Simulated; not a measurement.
# Ni2Cr2O8, a composed functional: a self-consistent calculation at fixed positions

Program: an electronic-structure code (development build), plane waves with its own PAW datasets. The cell is a known structure type with other elements put in, at an estimated volume. It was generated, and needn't be a real material.

## Input

Lengths are in Å, energies in eV and positions fractional. Keys for the starting density, mixing and convergence are left out.

```yaml
crystal:
  lattice:
    - [4.51726073, 0.0, 0.0]
    - [0.0, 5.51725033, 0.0]
    - [-0.02555717, 0.0, 4.70757626]
  atoms:
    - { symbol: Ni, position: [0.0, 0.8119, 0.25] }
    - { symbol: Ni, position: [0.0, 0.1881, 0.75] }
    - { symbol: Cr, position: [0.5, 0.69182, 0.75] }
    - { symbol: Cr, position: [0.5, 0.30818, 0.25] }
    - { symbol: O, position: [0.2538, 0.6236, 0.4014] }
    - { symbol: O, position: [0.7462, 0.6236, 0.0986] }
    - { symbol: O, position: [0.7462, 0.3764, 0.5986] }
    - { symbol: O, position: [0.2538, 0.3764, 0.9014] }
    - { symbol: O, position: [0.7835, 0.895, 0.5603] }
    - { symbol: O, position: [0.2165, 0.895, 0.9397] }
    - { symbol: O, position: [0.2165, 0.105, 0.4397] }
    - { symbol: O, position: [0.7835, 0.105, 0.0603] }
kpoints:
  mp_grid: { grid: [4, 3, 4], shift: [0.5, 0.5, 0.5] }
magnetization:
  spin_polarized: false
scf:
  occupations: { method: fermi_dirac }
  lower_state_search: "off"
hamiltonian:
  pseudopotentials: { kind: paw }
  xc: { exchange: slater, correlation: vwn5 }
basis:
  ecutwfc: 420
```

## Result

- Free energy: -22627.7715 eV per cell, -1885.6476 eV per atom (its zero depends on the PAW datasets)
- Energy extrapolated to zero smearing: -22627.6085 eV per cell
- Valence electrons: 112
- k-points at the start of the run: 16
- Spin: not polarised

Electrons near each atom are the smooth valence density's integral over a sphere (radii in Å: Ni 1.38, Cr 1.40, O 0.95). The spheres may overlap, only waves up to 11 Å⁻¹ are summed, and the values aren't ionic charges.

| Atom | Electrons |
|---|---|
| Ni 1 | 19.57 |
| Ni 2 | 19.57 |
| Cr 3 | 13.74 |
| Cr 4 | 13.74 |
| O 5 | 5.63 |
| O 6 | 5.63 |
| O 7 | 5.63 |
| O 8 | 5.63 |
| O 9 | 5.57 |
| O 10 | 5.57 |
| O 11 | 5.57 |
| O 12 | 5.57 |

Long-wave Fourier components of the smooth valence density, as the integral over the cell of the density times exp(-iG·r), in electrons:

| h k l | d, Å | Re | Im |
|---|---|---|---|
| 0 1 0 | 5.517 | 5.34 | 0.00 |
| 1 0 0 | 4.517 | 12.3 | 0.00 |
| 0 1 1 | 3.581 | 11.1 | 0.00 |
| 0 1 -1 | 3.581 | -11.1 | 0.00 |
| 1 1 0 | 3.495 | 21.3 | 0.00 |
| 1 -1 0 | 3.495 | 21.3 | 0.00 |
| 1 1 -1 | 2.812 | -39.6 | 0.00 |
| 1 -1 -1 | 2.812 | 39.6 | 0.00 |
| 1 1 1 | 2.801 | 39.0 | 0.00 |
| 1 -1 1 | 2.801 | -39.0 | 0.00 |
| 0 2 0 | 2.759 | -26.8 | 0.00 |
| 0 2 1 | 2.380 | 13.2 | 0.00 |
| 0 2 -1 | 2.380 | -13.2 | 0.00 |
| 1 2 0 | 2.354 | -4.47 | 0.00 |

This state isn't known to be the ground state. Spin polarisation was switched off, and a magnetic state may lie much lower.
